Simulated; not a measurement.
# EuO2Rb, a composed functional: a self-consistent calculation at fixed positions

Program: an electronic-structure code (development build), plane waves with its own PAW datasets. The cell is a known structure type with other elements put in, at an estimated volume. It was generated, and needn't be a real material.

## Input

Lengths are in Å, energies in eV and positions fractional. Keys for the starting density, mixing and convergence are left out.

```yaml
crystal:
  lattice:
    - [3.550622, 0.0, 0.0]
    - [-1.775311, 3.074931, 0.0]
    - [0.0, -2.049951, 6.636041]
  atoms:
    - { symbol: Eu, position: [0.5, 0.0, 0.5], spin: 7.0 }
    - { symbol: O, position: [0.223, 0.446, 0.669], spin: 0.0 }
    - { symbol: O, position: [0.777, 0.554, 0.331], spin: 0.0 }
    - { symbol: Rb, position: [0.0, 0.0, 0.0], spin: 0.0 }
kpoints:
  mp_grid: { grid: [6, 6, 3], shift: [0, 0, 0] }
magnetization:
  spin_polarized: true
scf:
  occupations: { method: fermi_dirac, width: 0.0286 }
hamiltonian:
  pseudopotentials: { kind: paw }
  xc:
    exchange: pbe
    correlation: pbe
    exx: { coeff: 0.341, omega: 0.324 }
basis:
  ecutwfc: 420
```

## Result

- Free energy: -13178.8083 eV per cell, -3294.7021 eV per atom (its zero depends on the PAW datasets)
- Energy extrapolated to zero smearing: -13178.8083 eV per cell
- Valence electrons: 38
- k-points at the start of the run: 34
- Spin: collinear
- Total spin moment of the cell: about 6.0 μB

Electrons near each atom are the smooth valence density's integral over a sphere (radii in Å: Eu 1.40, O 0.95, Rb 1.40). The spheres may overlap, only waves up to 11 Å⁻¹ are summed, and the values aren't ionic charges. The spin moments are the program's own, from other spheres that don't overlap.

| Atom | Electrons | Spin moment, μB |
|---|---|---|
| Eu 1 | 14.75 | 5.91 |
| O 2 | 5.71 | -0.04 |
| O 3 | 5.71 | -0.04 |
| Rb 4 | 7.49 | 0.00 |

Long-wave Fourier components of the smooth valence density, as its integral over the cell times exp(-iG·r), in electrons:

| h k l | d, Å | Re | Im |
|---|---|---|---|
| 0 0 1 | 6.636 | -13.0 | 0.00 |
| 0 0 2 | 3.318 | 9.82 | 0.00 |
| 1 0 0 | 3.039 | -3.79 | 0.00 |
| 1 -1 0 | 3.039 | -3.79 | 0.00 |
| 0 1 -1 | 3.039 | -3.79 | 0.00 |
| 1 0 -1 | 2.938 | 4.80 | 0.00 |
| 0 1 0 | 2.938 | 4.80 | 0.00 |
| 1 -1 1 | 2.938 | 4.80 | 0.00 |
| 0 1 -2 | 2.616 | 18.3 | 0.00 |
| 1 0 1 | 2.616 | 18.3 | 0.00 |
| 1 -1 -1 | 2.616 | 18.3 | 0.00 |
| 1 0 -2 | 2.434 | 1.04 | 0.00 |
| 0 1 1 | 2.434 | 1.04 | 0.00 |
| 1 -1 2 | 2.434 | 1.04 | 0.00 |

This state isn't known to be the ground state.
